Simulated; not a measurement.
# Sb2P2O10, a composed functional: a self-consistent calculation at fixed positions

Program: an electronic-structure code (development build), plane waves with its own PAW datasets. The cell is strained, with displaced atoms. It was generated, and needn't be a real material.

## Input

Lengths are in Å, energies in eV and positions fractional. Keys for the starting density, mixing and convergence are left out.

```yaml
crystal:
  lattice:
    - [3.399163, 4.028954, 0.015976]
    - [3.379092, -4.011985, 0.002778]
    - [3.05443, -0.002723, -6.347474]
  atoms:
    - { symbol: Sb, position: [0.000522, 0.003985, 0.991389] }
    - { symbol: Sb, position: [0.010125, 0.004003, 0.496821] }
    - { symbol: P, position: [0.333354, 0.65179, 0.749839] }
    - { symbol: P, position: [0.663421, 0.338976, 0.247533] }
    - { symbol: O, position: [0.850564, 0.313066, 0.375237] }
    - { symbol: O, position: [0.697967, 0.148413, 0.116346] }
    - { symbol: O, position: [0.130634, 0.691997, 0.630773] }
    - { symbol: O, position: [0.324097, 0.86681, 0.872183] }
    - { symbol: O, position: [0.635374, 0.737764, 0.605679] }
    - { symbol: O, position: [0.262446, 0.374192, 0.902426] }
    - { symbol: O, position: [0.369557, 0.256641, 0.399743] }
    - { symbol: O, position: [0.740567, 0.633356, 0.101046] }
    - { symbol: O, position: [0.916308, 0.078303, 0.745248] }
    - { symbol: O, position: [0.092218, 0.91085, 0.250174] }
kpoints:
  mp_grid: { grid: [4, 4, 3], shift: [0.0, 0.0, 0.0] }
magnetization:
  spin_polarized: false
scf:
  occupations: { method: fermi_dirac, width: 0.0106 }
  lower_state_search: "off"
hamiltonian:
  pseudopotentials: { kind: paw }
  xc: { exchange: { rpw86: 0.89, pbe: 0.11 }, correlation: lda }
basis:
  ecutwfc: 420
```

## Result

- Free energy: -20541.2144 eV per cell, -1467.2296 eV per atom (its zero depends on the PAW datasets)
- Energy extrapolated to zero smearing: -20541.2144 eV per cell
- Valence electrons: 100
- k-points at the start of the run: 26
- Spin: not polarised

Electrons near each atom are the smooth valence density's integral over a sphere (radii in Å: Sb 1.40, P 1.39, O 0.95). The spheres may overlap, only waves up to 11 Å⁻¹ are summed, and the values aren't ionic charges.

| Atom | Electrons |
|---|---|
| Sb 1 | 13.91 |
| Sb 2 | 14.10 |
| P 3 | 9.81 |
| P 4 | 10.05 |
| O 5 | 6.01 |
| O 6 | 5.99 |
| O 7 | 6.01 |
| O 8 | 5.91 |
| O 9 | 5.98 |
| O 10 | 6.06 |
| O 11 | 6.03 |
| O 12 | 6.02 |
| O 13 | 5.93 |
| O 14 | 5.83 |

Long-wave Fourier components of the smooth valence density, as the integral over the cell of the density times exp(-iG·r), in electrons:

| h k l | d, Å | Re | Im |
|---|---|---|---|
| 0 0 1 | 6.356 | 0.29 | 0.93 |
| 1 0 0 | 4.882 | 23.8 | -0.18 |
| 0 1 0 | 4.854 | 23.7 | -0.39 |
| 1 0 1 | 4.732 | 10.7 | 0.93 |
| 0 1 1 | 4.720 | -12.1 | 0.71 |
| 1 -1 0 | 4.020 | 19.8 | -1.14 |
| 1 -1 -1 | 3.403 | 14.7 | 0.69 |
| 1 -1 1 | 3.393 | -15.4 | 2.24 |
| 1 1 1 | 3.384 | -0.61 | 0.18 |
| 1 0 -1 | 3.356 | -13.2 | 0.22 |
| 0 1 -1 | 3.342 | 13.2 | -0.78 |
| 0 1 2 | 3.213 | 26.7 | -0.55 |
| 1 0 2 | 3.213 | 26.6 | 0.13 |
| 0 0 2 | 3.178 | 10.6 | 0.90 |

This state isn't known to be the ground state.
